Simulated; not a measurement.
# Sn2Au2Rb2, PBE: a self-consistent calculation at fixed positions

Program: an electronic-structure code (development build), plane waves with its own PAW datasets. The cell is a known structure type with other elements put in, at an estimated volume. It was generated, and needn't be a real material.

## Input

Lengths are in Å, energies in eV and positions fractional. Keys for the starting density, mixing and convergence are left out.

```yaml
crystal:
  lattice:
    - [5.822764, 0.0, 0.0]
    - [0.0, 4.981132, 0.0]
    - [0.0, 0.0, 7.067557]
  atoms:
    - { symbol: Sn, position: [0.25, 0.0, 0.2965] }
    - { symbol: Sn, position: [0.75, 0.0, 0.7035] }
    - { symbol: Au, position: [0.0, 0.0, 0.0] }
    - { symbol: Au, position: [0.5, 0.0, 0.0] }
    - { symbol: Rb, position: [0.25, 0.5, 0.7073] }
    - { symbol: Rb, position: [0.75, 0.5, 0.2927] }
kpoints:
  mp_grid: { grid: [3, 4, 3], shift: [0.5, 0.0, 0.5] }
magnetization:
  spin_polarized: false
scf:
  occupations: { method: fermi_dirac, width: 0.1049 }
  lower_state_search: "off"
hamiltonian:
  pseudopotentials: { kind: paw }
  xc: pbe
basis:
  ecutwfc: 420
```

## Result

- Free energy: -44881.9827 eV per cell, -7480.3305 eV per atom (its zero depends on the PAW datasets)
- Energy extrapolated to zero smearing: -44881.9054 eV per cell
- Valence electrons: 84
- k-points at the start of the run: 12
- Spin: not polarised

Electrons near each atom are the smooth valence density's integral over a sphere (radii in Å: Sn 1.40, Au 1.40, Rb 1.40). The spheres may overlap, only waves up to 11 Å⁻¹ are summed, and the values aren't ionic charges.

| Atom | Electrons |
|---|---|
| Sn 1 | 12.31 |
| Sn 2 | 12.31 |
| Au 3 | 17.95 |
| Au 4 | 17.95 |
| Rb 5 | 7.47 |
| Rb 6 | 7.47 |

Long-wave Fourier components of the smooth valence density, as its integral over the cell times exp(-iG·r), in electrons:

| h k l | d, Å | Re | Im |
|---|---|---|---|
| 0 0 1 | 7.068 | 23.5 | 0.00 |
| 0 1 0 | 4.981 | 41.1 | 0.00 |
| 1 0 1 | 4.494 | -8.63 | 0.00 |
| 1 0 -1 | 4.494 | 8.63 | 0.00 |
| 0 1 1 | 4.072 | 26.0 | 0.00 |
| 0 1 -1 | 4.072 | 26.0 | 0.00 |
| 0 0 2 | 3.534 | 2.64 | 0.00 |
| 1 1 1 | 3.337 | -26.0 | 0.00 |
| 1 1 -1 | 3.337 | 26.0 | 0.00 |
| 1 -1 1 | 3.337 | -26.0 | 0.00 |
| 1 -1 -1 | 3.337 | 26.0 | 0.00 |
| 1 0 2 | 3.021 | 4.71 | 0.00 |
| 1 0 -2 | 3.021 | -4.71 | 0.00 |
| 2 0 0 | 2.911 | -1.00 | 0.00 |

This state isn't known to be the ground state.
